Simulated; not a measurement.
# HgMn, r2SCAN: a self-consistent calculation at fixed positions

Program: an electronic-structure code (development build), plane waves with its own PAW datasets. The cell matches entry 1522568 of the Crystallography Open Database, at 0.979 times its volume per atom.

## Input

Lengths are in Å, energies in eV and positions fractional. Keys for the starting density, mixing and convergence are left out.

```yaml
crystal:
  lattice:
    - [3.26455, 0.0, 0.0]
    - [0.0, 3.26455, 0.0]
    - [0.0, 0.0, 3.289372]
  atoms:
    - { symbol: Hg, position: [0.0, 0.0, 0.0] }
    - { symbol: Mn, position: [0.5, 0.5, 0.5] }
kpoints:
  mp_grid: { grid: [6, 6, 6], shift: [0.5, 0.5, 0.0] }
magnetization:
  spin_polarized: false
scf:
  occupations: { method: fermi_dirac, width: 0.0565 }
  lower_state_search: "off"
hamiltonian:
  pseudopotentials: { kind: paw }
  xc: r2scan
basis:
  ecutwfc: 500
```

## Result

- Free energy: -17729.1351 eV per cell, -8864.5675 eV per atom (its zero depends on the PAW datasets)
- Energy extrapolated to zero smearing: -17729.1129 eV per cell
- Valence electrons: 35
- k-points at the start of the run: 24
- Spin: not polarised

Electrons near each atom are the smooth valence density's integral over a sphere (radii in Å: Hg 1.40, Mn 1.40). The spheres may overlap, only waves up to 11 Å⁻¹ are summed, and the values aren't ionic charges.

| Atom | Electrons |
|---|---|
| Hg 1 | 18.71 |
| Mn 2 | 14.15 |

Long-wave Fourier components of the smooth valence density, as its integral over the cell times exp(-iG·r), in electrons:

| h k l | d, Å | Re | Im |
|---|---|---|---|
| 0 0 1 | 3.289 | 2.47 | 0.00 |
| 0 1 0 | 3.265 | 2.45 | 0.00 |
| 1 0 0 | 3.265 | 2.45 | 0.00 |
| 0 1 1 | 2.317 | 18.1 | 0.00 |
| 0 1 -1 | 2.317 | 18.1 | 0.00 |
| 1 0 1 | 2.317 | 18.1 | 0.00 |
| 1 0 -1 | 2.317 | 18.1 | 0.00 |
| 1 1 0 | 2.308 | 18.0 | 0.00 |
| 1 -1 0 | 2.308 | 18.0 | 0.00 |
| 1 1 1 | 1.889 | -0.04 | 0.00 |
| 1 1 -1 | 1.889 | -0.04 | 0.00 |
| 1 -1 1 | 1.889 | -0.04 | 0.00 |
| 1 -1 -1 | 1.889 | -0.04 | 0.00 |
| 0 0 2 | 1.645 | 11.4 | 0.00 |

This state isn't known to be the ground state.
